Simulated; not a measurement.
# Pt4Cd4Sr4, PBEsol with spin-orbit coupling: a self-consistent calculation at fixed positions

Program: an electronic-structure code (development build), plane waves with its own PAW datasets. The cell matches entry 2240266 of the Crystallography Open Database, at 0.995 times its volume per atom.

## Input

Lengths are in Å, energies in eV and positions fractional. Keys for the starting density, mixing and convergence are left out.

```yaml
crystal:
  lattice:
    - [7.562212, 0.0, 0.0]
    - [0.0, 4.469959, 0.0]
    - [0.0, 0.0, 8.623944]
  atoms:
    - { symbol: Pt, position: [0.27016, 0.25, 0.37717] }
    - { symbol: Pt, position: [0.22984, 0.75, 0.87717] }
    - { symbol: Pt, position: [0.77016, 0.25, 0.12283] }
    - { symbol: Pt, position: [0.72984, 0.75, 0.62283] }
    - { symbol: Cd, position: [0.14353, 0.25, 0.0655] }
    - { symbol: Cd, position: [0.35647, 0.75, 0.5655] }
    - { symbol: Cd, position: [0.64353, 0.25, 0.4345] }
    - { symbol: Cd, position: [0.85647, 0.75, 0.9345] }
    - { symbol: Sr, position: [0.02883, 0.25, 0.68094] }
    - { symbol: Sr, position: [0.47117, 0.75, 0.18094] }
    - { symbol: Sr, position: [0.52883, 0.25, 0.81906] }
    - { symbol: Sr, position: [0.97117, 0.75, 0.31906] }
kpoints:
  mp_grid: { grid: [3, 4, 2], shift: [0.0, 0.0, 0.5] }
magnetization:
  noncollinear: true
  spin_orbit: true
scf:
  occupations: { method: fermi_dirac, width: 0.0161 }
hamiltonian:
  pseudopotentials: { kind: paw_fr }
  xc: pbesol
basis:
  ecutwfc: 420
```

## Result

- Free energy: -96396.3739 eV per cell, -8033.0312 eV per atom (its zero depends on the PAW datasets)
- Energy extrapolated to zero smearing: -96396.3730 eV per cell
- Valence electrons: 192
- k-points at the start of the run: 6
- Spin: spinor wavefunctions, with every site's spin moment under 0.01 μB

Electrons near each atom are the smooth valence density's integral over a sphere (radii in Å: Pt 1.40, Cd 1.40, Sr 1.40). The spheres may overlap, only waves up to 11 Å⁻¹ are summed, and the values aren't ionic charges.

| Atom | Electrons |
|---|---|
| Pt 1 | 16.92 |
| Pt 2 | 16.92 |
| Pt 3 | 16.92 |
| Pt 4 | 16.92 |
| Cd 5 | 18.81 |
| Cd 6 | 18.81 |
| Cd 7 | 18.81 |
| Cd 8 | 18.81 |
| Sr 9 | 8.07 |
| Sr 10 | 8.07 |
| Sr 11 | 8.07 |
| Sr 12 | 8.07 |

Long-wave Fourier components of the smooth valence density, as its integral over the cell times exp(-iG·r), in electrons:

| h k l | d, Å | Re | Im |
|---|---|---|---|
| 1 0 1 | 5.686 | 33.1 | 0.00 |
| 1 0 -1 | 5.686 | 33.1 | 0.00 |
| 0 0 2 | 4.312 | 28.7 | 0.00 |
| 0 1 1 | 3.969 | -40.5 | 0.00 |
| 0 1 -1 | 3.969 | 40.5 | 0.00 |
| 2 0 0 | 3.781 | -42.9 | 0.00 |
| 1 0 2 | 3.746 | 13.0 | 0.00 |
| 1 0 -2 | 3.746 | -13.0 | 0.00 |
| 1 1 1 | 3.514 | -5.61 | 0.00 |
| 1 1 -1 | 3.514 | -5.61 | 0.00 |
| 1 -1 1 | 3.514 | 5.61 | 0.00 |
| 1 -1 -1 | 3.514 | 5.61 | 0.00 |
| 2 0 1 | 3.463 | -7.40 | 0.00 |
| 2 0 -1 | 3.463 | 7.40 | 0.00 |

This state isn't known to be the ground state.
